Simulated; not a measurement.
# Cr8Co6, PBE: a self-consistent calculation at fixed positions

Program: an electronic-structure code (development build), plane waves with its own PAW datasets. The cell is a known structure type with other elements put in, then strained and with its atoms displaced. It was generated, and needn't be a real material.

## Input

Lengths are in Å, energies in eV and positions fractional. Keys for the starting density, mixing and convergence are left out.

```yaml
crystal:
  lattice:
    - [0.030413, 3.14802, 0.019465]
    - [5.944355, -1.517476, 0.056314]
    - [1.686667, -0.033101, -8.119777]
  atoms:
    - { symbol: Cr, position: [0.657331, 0.333282, 0.55961] }
    - { symbol: Co, position: [0.811774, 0.636043, 0.657347] }
    - { symbol: Cr, position: [0.43083, 0.869095, 0.711635] }
    - { symbol: Co, position: [0.376595, 0.733358, 0.977079] }
    - { symbol: Cr, position: [0.003602, 0.997826, 0.50154] }
    - { symbol: Cr, position: [0.575382, 0.145465, 0.282107] }
    - { symbol: Co, position: [0.645814, 0.288784, 0.019626] }
    - { symbol: Cr, position: [0.359764, 0.714496, 0.445438] }
    - { symbol: Co, position: [0.93932, 0.863334, 0.277761] }
    - { symbol: Co, position: [0.195789, 0.374262, 0.357902] }
    - { symbol: Co, position: [0.055159, 0.123042, 0.743356] }
    - { symbol: Cr, position: [0.985301, 0.985032, 0.998724] }
    - { symbol: Cr, position: [0.217303, 0.448979, 0.829634] }
    - { symbol: Cr, position: [0.800126, 0.581024, 0.158645] }
kpoints:
  mp_grid: { grid: [6, 3, 3], shift: [0.5, 0.0, 0.5] }
magnetization:
  spin_polarized: false
scf:
  occupations: { method: fermi_dirac }
  lower_state_search: "off"
hamiltonian:
  pseudopotentials: { kind: paw }
  xc: pbe
basis:
  ecutwfc: 420
```

## Result

- Free energy: -57767.4235 eV per cell, -4126.2445 eV per atom (its zero depends on the PAW datasets)
- Energy extrapolated to zero smearing: -57767.0682 eV per cell
- Valence electrons: 214
- k-points at the start of the run: 27
- Spin: not polarised

Electrons near each atom are the smooth valence density's integral over a sphere (radii in Å: Cr 1.40, Co 1.39). The spheres may overlap, only waves up to 11 Å⁻¹ are summed, and the values aren't ionic charges.

| Atom | Electrons |
|---|---|
| Cr 1 | 14.10 |
| Co 2 | 17.99 |
| Cr 3 | 14.59 |
| Co 4 | 17.60 |
| Cr 5 | 14.68 |
| Cr 6 | 14.28 |
| Co 7 | 17.23 |
| Cr 8 | 14.38 |
| Co 9 | 17.98 |
| Co 10 | 17.63 |
| Co 11 | 17.77 |
| Cr 12 | 14.17 |
| Cr 13 | 14.12 |
| Cr 14 | 14.16 |

Long-wave Fourier components of the smooth valence density, as its integral over the cell times exp(-iG·r), in electrons:

| h k l | d, Å | Re | Im |
|---|---|---|---|
| 0 0 1 | 8.137 | -7.41 | 2.49 |
| 0 1 0 | 5.847 | 4.05 | 6.10 |
| 0 1 1 | 5.252 | -3.80 | -0.22 |
| 0 1 -1 | 4.367 | 0.19 | 0.19 |
| 0 0 2 | 4.069 | -0.45 | 2.96 |
| 0 1 2 | 3.690 | 4.33 | 3.65 |
| 0 1 -2 | 3.074 | -13.3 | -1.78 |
| 1 0 0 | 3.055 | 11.5 | 2.70 |
| 1 -1 0 | 3.023 | 12.7 | -2.12 |
| 0 2 1 | 2.938 | 9.38 | 2.06 |
| 0 2 0 | 2.924 | -12.0 | 7.25 |
| 1 0 1 | 2.898 | 2.72 | 2.79 |
| 1 -1 -1 | 2.893 | 2.85 | -0.19 |
| 1 0 -1 | 2.825 | -17.8 | 2.53 |

This state isn't known to be the ground state.
